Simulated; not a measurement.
# O4Pa4, r2SCAN: a self-consistent calculation at fixed positions

Program: an electronic-structure code (development build), plane waves with its own PAW datasets. The cell is strained, with displaced atoms. It was generated, and needn't be a real material.

## Input

Lengths are in Å, energies in eV and positions fractional. Keys for the starting density, mixing and convergence are left out.

```yaml
crystal:
  lattice:
    - [-2.445989, 4.918885, 2.473779]
    - [2.452085, -2.446781, 4.92833]
    - [2.454039, 2.460521, 0.005893]
  atoms:
    - { symbol: O, position: [0.994171, 0.99593, 0.997307] }
    - { symbol: O, position: [0.001765, 0.4938, 0.477482] }
    - { symbol: O, position: [0.501754, 0.757725, 0.736265] }
    - { symbol: O, position: [0.505692, 0.247781, 0.25979] }
    - { symbol: Pa, position: [0.24474, 0.373107, 0.875198] }
    - { symbol: Pa, position: [0.245331, 0.873399, 0.374197] }
    - { symbol: Pa, position: [0.753136, 0.124451, 0.6252] }
    - { symbol: Pa, position: [0.748768, 0.635046, 0.117237] }
kpoints:
  mp_grid: { grid: [3, 3, 5], shift: [0.0, 0.0, 0.0] }
magnetization:
  spin_polarized: false
scf:
  occupations: { method: fermi_dirac }
  lower_state_search: "off"
hamiltonian:
  pseudopotentials: { kind: paw }
  xc: r2scan
basis:
  ecutwfc: 500
```

## Result

- Free energy: -56914.8322 eV per cell, -7114.3540 eV per atom (its zero depends on the PAW datasets)
- Energy extrapolated to zero smearing: -56914.6263 eV per cell
- Valence electrons: 76
- k-points at the start of the run: 23
- Spin: not polarised

Electrons near each atom are the smooth valence density's integral over a sphere (radii in Å: O 0.95, Pa 1.40). The spheres may overlap, only waves up to 11 Å⁻¹ are summed, and the values aren't ionic charges.

| Atom | Electrons |
|---|---|
| O 1 | 5.79 |
| O 2 | 5.77 |
| O 3 | 5.77 |
| O 4 | 5.75 |
| Pa 5 | 9.90 |
| Pa 6 | 9.92 |
| Pa 7 | 9.93 |
| Pa 8 | 9.92 |

Long-wave Fourier components of the smooth valence density, as the integral over the cell of the density times exp(-iG·r), in electrons:

| h k l | d, Å | Re | Im |
|---|---|---|---|
| 0 1 0 | 5.938 | 0.84 | 0.36 |
| 1 0 0 | 5.679 | 0.73 | 0.40 |
| 1 -1 0 | 4.501 | 0.08 | 0.89 |
| 1 1 0 | 3.797 | -0.40 | 0.35 |
| 1 0 1 | 3.327 | 0.49 | -0.06 |
| 0 0 1 | 3.319 | -0.43 | -0.41 |
| 0 2 0 | 2.969 | -0.79 | 0.89 |
| 1 -1 1 | 2.963 | 0.26 | 0.49 |
| 0 1 1 | 2.962 | 0.09 | 1.03 |
| 1 1 1 | 2.845 | -0.09 | 0.54 |
| 2 0 0 | 2.840 | 0.03 | -0.61 |
| 0 1 -1 | 2.836 | 0.02 | -0.27 |
| 1 -2 0 | 2.835 | 0.08 | -0.88 |
| 2 -1 0 | 2.749 | 0.13 | 0.81 |

This state isn't known to be the ground state.
